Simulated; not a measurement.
# Ba2Mn2Br2F2, r2SCAN: a self-consistent calculation at fixed positions

Program: an electronic-structure code (development build), plane waves with its own PAW datasets. The cell is a known structure type with other elements put in, at an estimated volume. It was generated, and needn't be a real material.

## Input

Lengths are in Å, energies in eV and positions fractional. Keys for the starting density, mixing and convergence are left out.

```yaml
crystal:
  lattice:
    - [4.36981663, 0.0, 0.0]
    - [0.0, 4.36981663, 0.0]
    - [0.0, 0.0, 9.94317959]
  atoms:
    - { symbol: Ba, position: [0.25, 0.25, 0.33177] }
    - { symbol: Ba, position: [0.75, 0.75, 0.66823] }
    - { symbol: Mn, position: [0.25, 0.75, 0.0] }
    - { symbol: Mn, position: [0.75, 0.25, 0.0] }
    - { symbol: Br, position: [0.75, 0.75, 0.1491] }
    - { symbol: Br, position: [0.25, 0.25, 0.8509] }
    - { symbol: F, position: [0.25, 0.75, 0.5] }
    - { symbol: F, position: [0.75, 0.25, 0.5] }
kpoints:
  mp_grid: { grid: [4, 4, 2], shift: [0.0, 0.0, 0.0] }
magnetization:
  spin_polarized: false
scf:
  occupations: { method: fermi_dirac, width: 0.1444 }
  lower_state_search: "off"
hamiltonian:
  pseudopotentials: { kind: paw }
  xc: r2scan
basis:
  ecutwfc: 500
```

## Result

- Free energy: -26945.5712 eV per cell, -3368.1964 eV per atom (its zero depends on the PAW datasets)
- Energy extrapolated to zero smearing: -26945.1679 eV per cell
- Valence electrons: 78
- k-points at the start of the run: 12
- Spin: not polarised

Electrons near each atom are the smooth valence density's integral over a sphere (radii in Å: Ba 1.40, Mn 1.40, Br 1.40, F 0.96). The spheres may overlap, only waves up to 11 Å⁻¹ are summed, and the values aren't ionic charges.

| Atom | Electrons |
|---|---|
| Ba 1 | 7.31 |
| Ba 2 | 7.31 |
| Mn 3 | 14.18 |
| Mn 4 | 14.18 |
| Br 5 | 6.18 |
| Br 6 | 6.18 |
| F 7 | 6.71 |
| F 8 | 6.71 |

Long-wave Fourier components of the smooth valence density, as its integral over the cell times exp(-iG·r), in electrons:

| h k l | d, Å | Re | Im |
|---|---|---|---|
| 0 0 1 | 9.943 | 14.1 | 0.00 |
| 0 0 2 | 4.972 | 29.5 | 0.00 |
| 0 1 1 | 4.000 | -2.28 | 0.00 |
| 0 1 -1 | 4.000 | 2.28 | 0.00 |
| 1 0 1 | 4.000 | -2.28 | 0.00 |
| 1 0 -1 | 4.000 | 2.28 | 0.00 |
| 0 0 3 | 3.314 | 11.9 | 0.00 |
| 0 1 2 | 3.282 | 12.9 | 0.00 |
| 0 1 -2 | 3.282 | -12.9 | 0.00 |
| 1 0 2 | 3.282 | 12.9 | 0.00 |
| 1 0 -2 | 3.282 | -12.9 | 0.00 |
| 1 1 0 | 3.090 | 19.3 | 0.00 |
| 1 -1 0 | 3.090 | -19.3 | 0.00 |
| 1 1 1 | 2.951 | 9.67 | 0.00 |

This state isn't known to be the ground state.
